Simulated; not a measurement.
# Ni4La2, a composed functional: a self-consistent calculation at fixed positions

Program: an electronic-structure code (development build), plane waves with its own PAW datasets. The cell is a known structure type with other elements put in, at an estimated volume. It was generated, and needn't be a real material.

## Input

Lengths are in Å, energies in eV and positions fractional. Keys for the starting density, mixing and convergence are left out.

```yaml
crystal:
  lattice:
    - [0.0, 3.709805, 3.709805]
    - [3.709805, 0.0, 3.709805]
    - [3.709805, 3.709805, 0.0]
  atoms:
    - { symbol: Ni, position: [0.625, 0.625, 0.625] }
    - { symbol: Ni, position: [0.125, 0.625, 0.625] }
    - { symbol: Ni, position: [0.625, 0.625, 0.125] }
    - { symbol: Ni, position: [0.625, 0.125, 0.625] }
    - { symbol: La, position: [0.0, 0.0, 0.0] }
    - { symbol: La, position: [0.25, 0.25, 0.25] }
kpoints:
  mp_grid: { grid: [3, 3, 3], shift: [0, 0, 0] }
magnetization:
  spin_polarized: false
scf:
  occupations: { method: fermi_dirac, width: 0.0297 }
hamiltonian:
  pseudopotentials: { kind: paw }
  xc:
    exchange: pbe
    correlation: pbe
    exx: { coeff: 0.281, omega: 0.246 }
basis:
  ecutwfc: 420
```

## Result

The hybrid ran on the mesh above. Its free energy and density were then corrected to a 4×4×4 mesh, by adding the change that a PBE run showed between the two meshes.

- Free energy: -35861.1130 eV per cell, -5976.8522 eV per atom (its zero depends on the PAW datasets)
- Valence electrons: 94
- k-points at the start of the run: 4
- Spin: not polarised

Electrons near each atom are the smooth valence density's integral over a sphere (radii in Å: Ni 1.38, La 1.40). The spheres may overlap, only waves up to 11 Å⁻¹ are summed, and the values aren't ionic charges.

| Atom | Electrons |
|---|---|
| Ni 1 | 17.64 |
| Ni 2 | 17.64 |
| Ni 3 | 17.64 |
| Ni 4 | 17.64 |
| La 5 | 8.37 |
| La 6 | 8.37 |

Long-wave Fourier components of the smooth valence density, as its integral over the cell times exp(-iG·r), in electrons:

| h k l | d, Å | Re | Im |
|---|---|---|---|
| 0 0 1 | 4.284 | -15.7 | 15.7 |
| 0 1 0 | 4.284 | -15.7 | 15.7 |
| 1 0 0 | 4.284 | -15.7 | 15.7 |
| 1 1 1 | 4.284 | -15.7 | -15.7 |
| 0 1 -1 | 2.623 | 6.04 | 0.00 |
| 1 0 -1 | 2.623 | 6.04 | 0.00 |
| 1 1 2 | 2.623 | 6.04 | 0.00 |
| 1 2 1 | 2.623 | 6.04 | 0.00 |
| 1 -1 0 | 2.623 | 6.04 | 0.00 |
| 2 1 1 | 2.623 | 6.04 | 0.00 |
| 1 1 -1 | 2.237 | 18.3 | -18.3 |
| 1 2 0 | 2.237 | 18.3 | 18.3 |
| 1 2 2 | 2.237 | 18.3 | -18.3 |
| 2 1 0 | 2.237 | 18.3 | 18.3 |

This state isn't known to be the ground state.
